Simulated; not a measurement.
# Ti4O6, r2SCAN: a self-consistent calculation at fixed positions

Program: an electronic-structure code (development build), plane waves with its own PAW datasets. The cell is strained, with displaced atoms. It was generated, and needn't be a real material.

## Input

Lengths are in Å, energies in eV and positions fractional. Keys for the starting density, mixing and convergence are left out.

```yaml
crystal:
  lattice:
    - [5.61253596, -0.00565854, -0.00451142]
    - [3.06602484, 4.65400686, 0.01505116]
    - [3.06555405, 1.66022821, 4.35272956]
  atoms:
    - { symbol: Ti, position: [0.12965086, 0.07750501, 0.09628326] }
    - { symbol: Ti, position: [0.40377639, 0.41462046, 0.39445724] }
    - { symbol: Ti, position: [0.88726368, 0.88179483, 0.90871748] }
    - { symbol: Ti, position: [0.59947963, 0.60307708, 0.6037771] }
    - { symbol: O, position: [0.72131221, 0.80226515, 0.24328103] }
    - { symbol: O, position: [0.27016373, 0.68107142, 0.80912594] }
    - { symbol: O, position: [0.79626493, 0.23853581, 0.71644463] }
    - { symbol: O, position: [0.2842813, 0.20861245, 0.78088327] }
    - { symbol: O, position: [0.75985708, 0.29720828, 0.20515345] }
    - { symbol: O, position: [0.16353068, 0.76324173, 0.29715102] }
kpoints:
  mp_grid: { grid: [4, 4, 4], shift: [0.0, 0.0, 0.5] }
magnetization:
  spin_polarized: false
scf:
  occupations: { method: gaussian, width: 0.1085 }
  lower_state_search: "off"
hamiltonian:
  pseudopotentials: { kind: paw }
  xc: r2scan
total_charge: -2
basis:
  ecutwfc: 500
```

## Result

- Free energy: -13393.5952 eV per cell, -1339.3595 eV per atom (its zero depends on the PAW datasets)
- Energy extrapolated to zero smearing: -13393.5756 eV per cell
- Valence electrons: 86
- k-points at the start of the run: 32
- Spin: not polarised

Electrons near each atom are the smooth valence density's integral over a sphere (radii in Å: Ti 1.40, O 0.95). The spheres may overlap, only waves up to 11 Å⁻¹ are summed, and the values aren't ionic charges.

| Atom | Electrons |
|---|---|
| Ti 1 | 16.37 |
| Ti 2 | 14.13 |
| Ti 3 | 15.01 |
| Ti 4 | 15.05 |
| O 5 | 6.43 |
| O 6 | 6.28 |
| O 7 | 6.24 |
| O 8 | 6.52 |
| O 9 | 6.15 |
| O 10 | 6.53 |

Long-wave Fourier components of the smooth valence density, as its integral over the cell times exp(-iG·r), in electrons:

| h k l | d, Å | Re | Im |
|---|---|---|---|
| 1 1 1 | 4.676 | -1.21 | -0.67 |
| 1 0 0 | 4.390 | 0.06 | 0.08 |
| 0 0 1 | 4.349 | 2.74 | -0.47 |
| 0 1 0 | 4.344 | -0.17 | 2.33 |
| 0 1 1 | 3.843 | 21.0 | -1.41 |
| 1 1 0 | 3.839 | 18.5 | 1.18 |
| 1 0 1 | 3.838 | 17.8 | -3.37 |
| 2 1 1 | 2.800 | -30.7 | -1.09 |
| 1 1 2 | 2.780 | -30.8 | -1.00 |
| 1 2 1 | 2.778 | -29.6 | 1.01 |
| 1 0 -1 | 2.657 | 17.1 | 0.36 |
| 1 -1 0 | 2.655 | 19.3 | -1.36 |
| 0 1 -1 | 2.635 | 17.4 | 1.21 |
| 2 1 2 | 2.395 | -1.72 | -0.93 |

This state isn't known to be the ground state.
